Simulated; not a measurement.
# MoGa6Sm2, PBE: a self-consistent calculation at fixed positions

Program: an electronic-structure code (development build), plane waves with its own PAW datasets. The cell is a known structure type with other elements put in, at an estimated volume. It was generated, and needn't be a real material.

## Input

Lengths are in Å, energies in eV and positions fractional. Keys for the starting density, mixing and convergence are left out.

```yaml
crystal:
  lattice:
    - [0.0, 4.45290714, 4.45290714]
    - [4.45290714, 0.0, 4.45290714]
    - [4.45290714, 4.45290714, 0.0]
  atoms:
    - { symbol: Mo, position: [0.5, 0.5, 0.5], spin: 2.0 }
    - { symbol: Ga, position: [0.7812, 0.2188, 0.2188] }
    - { symbol: Ga, position: [0.2188, 0.7812, 0.2188] }
    - { symbol: Ga, position: [0.2188, 0.7812, 0.7812] }
    - { symbol: Ga, position: [0.7812, 0.2188, 0.7812] }
    - { symbol: Ga, position: [0.2188, 0.2188, 0.7812] }
    - { symbol: Ga, position: [0.7812, 0.7812, 0.2188] }
    - { symbol: Sm, position: [0.25, 0.25, 0.25], spin: 5.0 }
    - { symbol: Sm, position: [0.75, 0.75, 0.75], spin: 5.0 }
kpoints:
  mp_grid: { grid: [4, 4, 4], shift: [0.0, 0.0, 0.0] }
magnetization:
  spin_polarized: true
scf:
  occupations: { method: methfessel_paxton, width: 0.1264 }
hamiltonian:
  pseudopotentials: { kind: paw }
  xc: pbe
basis:
  ecutwfc: 420
```

## Result

- Free energy: -44147.1992 eV per cell, -4905.2444 eV per atom (its zero depends on the PAW datasets)
- Energy extrapolated to zero smearing: -44147.1967 eV per cell
- Valence electrons: 124
- k-points at the start of the run: 36 (the crystal's symmetry wasn't imposed)
- Spin: collinear
- Total spin moment of the cell: about 11.8 μB

Electrons near each atom are the smooth valence density's integral over a sphere (radii in Å: Mo 1.40, Ga 1.40, Sm 1.40). The spheres may overlap, only waves up to 11 Å⁻¹ are summed, and the values aren't ionic charges. The spin moments are the program's own, from other spheres that don't overlap.

| Atom | Electrons | Spin moment, μB |
|---|---|---|
| Mo 1 | 12.86 | 0.05 |
| Ga 2 | 12.14 | 0.00 |
| Ga 3 | 12.14 | 0.00 |
| Ga 4 | 12.14 | 0.00 |
| Ga 5 | 12.14 | 0.00 |
| Ga 6 | 12.14 | 0.00 |
| Ga 7 | 12.14 | 0.00 |
| Sm 8 | 13.81 | 5.58 |
| Sm 9 | 13.81 | 5.58 |

Long-wave Fourier components of the smooth valence density, as its integral over the cell times exp(-iG·r), in electrons:

| h k l | d, Å | Re | Im |
|---|---|---|---|
| 0 0 1 | 5.142 | 1.83 | 0.00 |
| 0 1 0 | 5.142 | 1.83 | 0.00 |
| 1 0 0 | 5.142 | 1.83 | 0.00 |
| 1 1 1 | 5.142 | 1.83 | 0.00 |
| 0 1 1 | 4.453 | 10.4 | 0.00 |
| 1 0 1 | 4.453 | 10.4 | 0.00 |
| 1 1 0 | 4.453 | 10.4 | 0.00 |
| 0 1 -1 | 3.149 | 10.5 | 0.00 |
| 1 0 -1 | 3.149 | 10.5 | 0.00 |
| 1 1 2 | 3.149 | 10.5 | 0.00 |
| 1 2 1 | 3.149 | 10.5 | 0.00 |
| 1 -1 0 | 3.149 | 10.5 | 0.00 |
| 2 1 1 | 3.149 | 10.5 | 0.00 |
| 0 1 2 | 2.685 | -9.54 | 0.00 |

This state isn't known to be the ground state. An open f shell has many self-consistent states, and a run often ends in a higher one.
